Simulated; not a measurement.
# Cl3HgCs, a composed functional: a self-consistent calculation at fixed positions

Program: an electronic-structure code (development build), plane waves with its own PAW datasets. The cell is a known structure type with other elements put in, then strained and with its atoms displaced. It was generated, and needn't be a real material.

## Input

Lengths are in Å, energies in eV and positions fractional. Keys for the starting density, mixing and convergence are left out.

```yaml
crystal:
  lattice:
    - [5.540999, -0.062627, 0.055772]
    - [-0.062627, 5.456301, 0.073746]
    - [0.055772, 0.073746, 5.557586]
  atoms:
    - { symbol: Cl, position: [0.993196, 0.593603, 0.46593] }
    - { symbol: Cl, position: [0.511913, 0.991902, 0.509381] }
    - { symbol: Cl, position: [0.562553, 0.474799, 0.956858] }
    - { symbol: Hg, position: [0.52308, 0.442011, 0.464271] }
    - { symbol: Cs, position: [0.02224, 0.055439, 0.053698] }
kpoints:
  mp_grid: { grid: [3, 4, 3], shift: [0.0, 0.5, 0.0] }
magnetization:
  spin_polarized: false
scf:
  occupations: { method: gaussian, width: 0.2672 }
  lower_state_search: "off"
hamiltonian:
  pseudopotentials: { kind: paw }
  xc: { exchange: r2scan, correlation: pbe }
basis:
  ecutwfc: 500
```

## Result

- Free energy: -22769.0891 eV per cell, -4553.8178 eV per atom (its zero depends on the PAW datasets)
- Energy extrapolated to zero smearing: -22769.0891 eV per cell
- Valence electrons: 50
- k-points at the start of the run: 18
- Spin: not polarised

Electrons near each atom are the smooth valence density's integral over a sphere (radii in Å: Cl 1.28, Hg 1.40, Cs 1.40). The spheres may overlap, only waves up to 11 Å⁻¹ are summed, and the values aren't ionic charges.

| Atom | Electrons |
|---|---|
| Cl 1 | 6.19 |
| Cl 2 | 6.22 |
| Cl 3 | 6.19 |
| Hg 4 | 18.31 |
| Cs 5 | 6.69 |

Long-wave Fourier components of the smooth valence density, as its integral over the cell times exp(-iG·r), in electrons:

| h k l | d, Å | Re | Im |
|---|---|---|---|
| 0 0 1 | 5.555 | -16.6 | -5.18 |
| 1 0 0 | 5.539 | -16.0 | 4.52 |
| 0 1 0 | 5.454 | -14.8 | -5.53 |
| 1 0 1 | 3.963 | 14.2 | -2.21 |
| 0 1 1 | 3.946 | 11.2 | 1.67 |
| 1 -1 0 | 3.932 | 12.8 | -11.1 |
| 1 0 -1 | 3.883 | 14.4 | -0.79 |
| 1 1 0 | 3.842 | 14.1 | 2.62 |
| 0 1 -1 | 3.840 | 12.9 | -1.32 |
| 1 -1 -1 | 3.217 | 3.22 | 9.09 |
| 1 1 1 | 3.210 | 1.83 | -9.60 |
| 1 -1 1 | 3.202 | 0.83 | 4.40 |
| 1 1 -1 | 3.112 | -0.01 | -4.68 |
| 0 0 2 | 2.778 | 21.1 | 6.10 |

This state isn't known to be the ground state.
